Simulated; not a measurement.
# CeSi2Gd2C, r2SCAN: a self-consistent calculation at fixed positions

Program: an electronic-structure code (development build), plane waves with its own PAW datasets. The cell is a known structure type with other elements put in, at an estimated volume. It was generated, and needn't be a real material.

## Input

Lengths are in Å, energies in eV and positions fractional. Keys for the starting density, mixing and convergence are left out.

```yaml
crystal:
  lattice:
    - [4.516711, 0.0, 0.0]
    - [0.0, 4.516711, 0.0]
    - [0.0, 0.0, 5.949141]
  atoms:
    - { symbol: Ce, position: [0.0, 0.0, 0.0] }
    - { symbol: Si, position: [0.5, 0.5, 0.224] }
    - { symbol: Si, position: [0.5, 0.5, 0.776] }
    - { symbol: Gd, position: [0.0, 0.5, 0.5] }
    - { symbol: Gd, position: [0.5, 0.0, 0.5] }
    - { symbol: C, position: [0.0, 0.0, 0.5] }
kpoints:
  mp_grid: { grid: [4, 4, 3], shift: [0.0, 0.0, 0.0] }
magnetization:
  spin_polarized: false
scf:
  occupations: { method: fermi_dirac }
  lower_state_search: standard
hamiltonian:
  pseudopotentials: { kind: paw }
  xc: r2scan
basis:
  ecutwfc: 500
```

## Result

- Free energy: -26796.7938 eV per cell, -4466.1323 eV per atom (its zero depends on the PAW datasets)
- Energy extrapolated to zero smearing: -26796.5913 eV per cell
- Valence electrons: 60
- k-points at the start of the run: 26 (the crystal's symmetry wasn't imposed)
- Spin: not polarised

Electrons near each atom are the smooth valence density's integral over a sphere (radii in Å: Ce 1.40, Si 1.40, Gd 1.40, C 1.06). The spheres may overlap, only waves up to 11 Å⁻¹ are summed, and the values aren't ionic charges.

| Atom | Electrons |
|---|---|
| Ce 1 | 9.16 |
| Si 2 | 3.38 |
| Si 3 | 3.38 |
| Gd 4 | 16.27 |
| Gd 5 | 16.27 |
| C 6 | 3.83 |

Long-wave Fourier components of the smooth valence density, as its integral over the cell times exp(-iG·r), in electrons:

| h k l | d, Å | Re | Im |
|---|---|---|---|
| 0 0 1 | 5.949 | -24.3 | 0.00 |
| 0 1 0 | 4.517 | 6.06 | 0.00 |
| 1 0 0 | 4.517 | 6.06 | 0.00 |
| 0 1 1 | 3.597 | 2.44 | 0.00 |
| 0 1 -1 | 3.597 | 2.44 | 0.00 |
| 1 0 1 | 3.597 | 2.44 | 0.00 |
| 1 0 -1 | 3.597 | 2.44 | 0.00 |
| 1 1 0 | 3.194 | -12.0 | 0.00 |
| 1 -1 0 | 3.194 | -12.0 | 0.00 |
| 0 0 2 | 2.975 | 25.5 | 0.00 |
| 1 1 1 | 2.814 | 21.8 | 0.00 |
| 1 1 -1 | 2.814 | 21.8 | 0.00 |
| 1 -1 1 | 2.814 | 21.8 | 0.00 |
| 1 -1 -1 | 2.814 | 21.8 | 0.00 |

This state isn't known to be the ground state.
